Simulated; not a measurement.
# OsF6Pt, PBE +U with spin-orbit coupling: a self-consistent calculation at fixed positions

Program: an electronic-structure code (development build), plane waves with its own PAW datasets. The cell is a known structure type with other elements put in, at an estimated volume. It was generated, and needn't be a real material.

## Input

Lengths are in Å, energies in eV and positions fractional. Keys for the starting density, mixing and convergence are left out.

```yaml
crystal:
  lattice:
    - [4.985947, 0.0, 0.0]
    - [-2.492974, 1.439321, 4.611748]
    - [2.492974, -4.317962, 0.0]
  atoms:
    - { symbol: Os, position: [0.5, 0.5, 0.5], spin: 2, spin_axis: [0.5, -0.86603, 0.0] }
    - { symbol: F, position: [0.242, 0.751, 0.882] }
    - { symbol: F, position: [0.882, 0.751, 0.627] }
    - { symbol: F, position: [0.627, 0.751, 0.242] }
    - { symbol: F, position: [0.758, 0.249, 0.118] }
    - { symbol: F, position: [0.118, 0.249, 0.373] }
    - { symbol: F, position: [0.373, 0.249, 0.758] }
    - { symbol: Pt, position: [0.0, 0.0, 0.0] }
kpoints:
  mp_grid: { grid: [5, 4, 5], shift: [0.0, 0.0, 0.0] }
magnetization:
  noncollinear: true
  spin_orbit: true
scf:
  occupations: { method: cold, width: 0.0341 }
hamiltonian:
  pseudopotentials: { kind: paw_fr }
  xc: pbe
  hubbard:
    sites: [{ species: Os, l: d, u_eff: 1.44 }]
    projectors: all-electron-ortho-atomic
basis:
  ecutwfc: 420
```

## Result

- Free energy: -28812.0994 eV per cell, -3601.5124 eV per atom (its zero depends on the PAW datasets)
- Energy extrapolated to zero smearing: -28812.0994 eV per cell
- Valence electrons: 76
- k-points at the start of the run: 51
- Spin: spinor wavefunctions, with every site's spin moment under 0.01 μB

Electrons near each atom are the smooth valence density's integral over a sphere (radii in Å: Os 1.40, F 0.96, Pt 1.40). The spheres may overlap, only waves up to 11 Å⁻¹ are summed, and the values aren't ionic charges.

| Atom | Electrons |
|---|---|
| Os 1 | 15.30 |
| F 2 | 6.81 |
| F 3 | 6.81 |
| F 4 | 6.81 |
| F 5 | 6.81 |
| F 6 | 6.81 |
| F 7 | 6.81 |
| Pt 8 | 17.83 |

Eigenvalues of the Hubbard occupation matrices (spin and orbital together):

- Os 1 5d: 0.25 0.25 0.25 0.25 0.77 0.77 0.92 0.92 0.97 0.97

Long-wave Fourier components of the smooth valence density, as its integral over the cell times exp(-iG·r), in electrons:

| h k l | d, Å | Re | Im |
|---|---|---|---|
| 0 1 0 | 4.612 | 2.05 | 0.00 |
| 0 0 1 | 4.122 | 2.88 | 0.00 |
| 1 -1 1 | 4.122 | 2.88 | 0.00 |
| 1 0 0 | 4.122 | 2.88 | 0.00 |
| 0 1 -1 | 3.663 | 27.6 | 0.00 |
| 1 0 1 | 3.663 | 27.6 | 0.00 |
| 1 -1 0 | 3.663 | 27.6 | 0.00 |
| 0 1 1 | 2.700 | 13.7 | 0.00 |
| 1 -2 1 | 2.700 | 13.7 | 0.00 |
| 1 1 0 | 2.700 | 13.7 | 0.00 |
| 1 -1 2 | 2.493 | 2.48 | 0.00 |
| 1 0 -1 | 2.493 | 2.48 | 0.00 |
| 2 -1 1 | 2.493 | 2.48 | 0.00 |
| 0 2 -1 | 2.330 | 0.65 | 0.00 |

This state isn't known to be the ground state.
